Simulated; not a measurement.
# N8, B3LYP: a self-consistent calculation at fixed positions

Program: an electronic-structure code (development build), plane waves with its own PAW datasets. The cell is strained, with displaced atoms. It was generated, and needn't be a real material.

## Input

Lengths are in Å, energies in eV and positions fractional. Keys for the starting density, mixing and convergence are left out.

```yaml
crystal:
  lattice:
    - [5.53768877, 0.23242591, -0.00389893]
    - [0.23242591, 5.6826669, -0.04616685]
    - [-0.00389893, -0.04616685, 5.4782239]
  atoms:
    - { symbol: "N", position: [0.04344809, 0.06302208, 0.03752195] }
    - { symbol: "N", position: [0.44355509, 0.96231979, 0.55120292] }
    - { symbol: "N", position: [0.54972922, 0.4671863, 0.95110898] }
    - { symbol: "N", position: [0.9311988, 0.54541655, 0.44454775] }
    - { symbol: "N", position: [0.96413418, 0.94589406, 0.91943559] }
    - { symbol: "N", position: [0.57259653, 0.07706548, 0.44653535] }
    - { symbol: "N", position: [0.44909617, 0.54323318, 0.03369532] }
    - { symbol: "N", position: [0.03836664, 0.42439283, 0.56688768] }
kpoints:
  mp_grid: { grid: [2, 2, 2], shift: [0, 0, 0] }
magnetization:
  spin_polarized: false
scf:
  occupations: { method: fermi_dirac }
hamiltonian:
  pseudopotentials: { kind: paw }
  xc: b3lyp
basis:
  ecutwfc: 420
```

## Result

The hybrid ran on the mesh above. Its free energy and density were then corrected to a 3×3×4 mesh, by adding the change that a BLYP run showed between the two meshes.

- Free energy: -3072.0729 eV per cell, -384.0091 eV per atom (its zero depends on the PAW datasets)
- Valence electrons: 40
- k-points at the start of the run: 8
- Spin: not polarised

Electrons near each atom are the smooth valence density's integral over a sphere (radii in Å: N 1.02). The spheres may overlap, only waves up to 11 Å⁻¹ are summed, and the values aren't ionic charges.

| Atom | Electrons |
|---|---|
| N 1 | 5.75 |
| N 2 | 5.28 |
| N 3 | 6.78 |
| N 4 | 5.50 |
| N 5 | 5.75 |
| N 6 | 5.28 |
| N 7 | 6.78 |
| N 8 | 5.51 |

Long-wave Fourier components of the smooth valence density, as its integral over the cell times exp(-iG·r), in electrons:

| h k l | d, Å | Re | Im |
|---|---|---|---|
| 0 1 0 | 5.667 | -0.39 | -1.72 |
| 1 0 0 | 5.524 | 0.36 | 0.95 |
| 0 0 1 | 5.478 | 0.25 | 1.72 |
| 1 1 0 | 4.130 | 1.16 | -1.09 |
| 0 1 -1 | 3.971 | -0.63 | 0.85 |
| 0 1 1 | 3.907 | -1.15 | 1.84 |
| 1 0 -1 | 3.890 | -0.85 | -2.26 |
| 1 0 1 | 3.889 | 0.26 | -0.39 |
| 1 -1 0 | 3.802 | 0.84 | -0.29 |
| 1 1 -1 | 3.317 | 22.6 | -0.91 |
| 1 1 1 | 3.278 | 23.3 | 0.40 |
| 1 -1 1 | 3.139 | 22.4 | 1.88 |
| 1 -1 -1 | 3.107 | 22.7 | -0.18 |
| 0 2 0 | 2.834 | 18.8 | -0.91 |

This state isn't known to be the ground state.
